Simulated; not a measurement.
# V2O8Cs4Na2, a composed functional: a self-consistent calculation at fixed positions

Program: an electronic-structure code (development build), plane waves with its own PAW datasets. The cell is a slab in vacuum. It was generated, and needn't be a real material.

## Input

Lengths are in Å, energies in eV and positions fractional. Keys for the starting density, mixing and convergence are left out.

```yaml
crystal:
  lattice:
    - [10.786212, 0.0, 0.0]
    - [0.179644, -6.112482, 0.0]
    - [0.0, 0.0, 21.22737422]
  atoms:
    - { symbol: V, position: [0.812262, 0.240034, 0.41452622] }
    - { symbol: V, position: [0.266404, 0.751211, 0.40042635] }
    - { symbol: O, position: [0.670886, 0.247192, 0.46526875] }
    - { symbol: O, position: [0.746437, 0.767703, 0.58316373] }
    - { symbol: Cs, position: [0.812273, 0.245871, 0.59581972] }
    - { symbol: Cs, position: [0.607051, 0.740371, 0.4501625] }
    - { symbol: O, position: [0.943162, 0.245988, 0.461502] }
    - { symbol: O, position: [0.488209, 0.765729, 0.58704907] }
    - { symbol: Na, position: [0.14497, 0.24855, 0.50251637] }
    - { symbol: Na, position: [0.271624, 0.772549, 0.55177336] }
    - { symbol: O, position: [0.272983, 0.518003, 0.44745742] }
    - { symbol: O, position: [0.153016, 0.032661, 0.59957365] }
    - { symbol: O, position: [0.151478, 0.455071, 0.59761295] }
    - { symbol: O, position: [0.27234, 0.968372, 0.4465576] }
    - { symbol: Cs, position: [0.452177, 0.25175, 0.56476989] }
    - { symbol: Cs, position: [0.9713, 0.744607, 0.48556801] }
kpoints:
  mp_grid: { grid: [2, 3, 1], shift: [0.5, 0.5, 0.0] }
magnetization:
  spin_polarized: false
scf:
  occupations: { method: fermi_dirac }
  lower_state_search: "off"
hamiltonian:
  pseudopotentials: { kind: paw }
  xc: { exchange: { b88: 0.49, rpw86: 0.51 }, correlation: lyp }
efield:
  axis: 3
  dipole_correction: true
basis:
  ecutwfc: 420
```

## Result

- Free energy: -36229.9104 eV per cell, -2264.3694 eV per atom (its zero depends on the PAW datasets)
- Energy extrapolated to zero smearing: -36229.4490 eV per cell
- Valence electrons: 128
- k-points at the start of the run: 3
- Spin: not polarised

Electrons near each atom are the smooth valence density's integral over a sphere (radii in Å: V 1.40, O 0.95, Cs 1.40, Na 1.40). The spheres may overlap, only waves up to 11 Å⁻¹ are summed, and the values aren't ionic charges.

| Atom | Electrons |
|---|---|
| V 1 | 12.70 |
| V 2 | 13.30 |
| O 3 | 5.51 |
| O 4 | 5.27 |
| Cs 5 | 6.65 |
| Cs 6 | 6.66 |
| O 7 | 5.62 |
| O 8 | 5.29 |
| Na 9 | 8.34 |
| Na 10 | 8.32 |
| O 11 | 5.58 |
| O 12 | 5.27 |
| O 13 | 5.25 |
| O 14 | 5.66 |
| Cs 15 | 6.65 |
| Cs 16 | 6.67 |

Long-wave Fourier components of the smooth valence density, as its integral over the cell times exp(-iG·r), in electrons:

| h k l | d, Å | Re | Im |
|---|---|---|---|
| 0 0 1 | 21.227 | -114 | 0.50 |
| 1 0 0 | 10.782 | 6.41 | -13.5 |
| 0 0 2 | 10.614 | 77.7 | 0.59 |
| 1 0 1 | 9.613 | -5.21 | 10.8 |
| 1 0 -1 | 9.613 | -6.72 | 13.4 |
| 1 0 2 | 7.564 | 2.74 | -5.63 |
| 1 0 -2 | 7.564 | 7.24 | -11.6 |
| 0 0 3 | 7.076 | -32.3 | -4.00 |
| 0 1 0 | 6.112 | 2.94 | -0.88 |
| 1 0 3 | 5.916 | 0.26 | -0.69 |
| 1 0 -3 | 5.916 | -8.93 | 9.11 |
| 0 1 1 | 5.874 | -1.73 | 2.36 |
| 0 1 -1 | 5.874 | -3.29 | 0.65 |
| 2 0 0 | 5.391 | -33.5 | 0.26 |

This state isn't known to be the ground state.
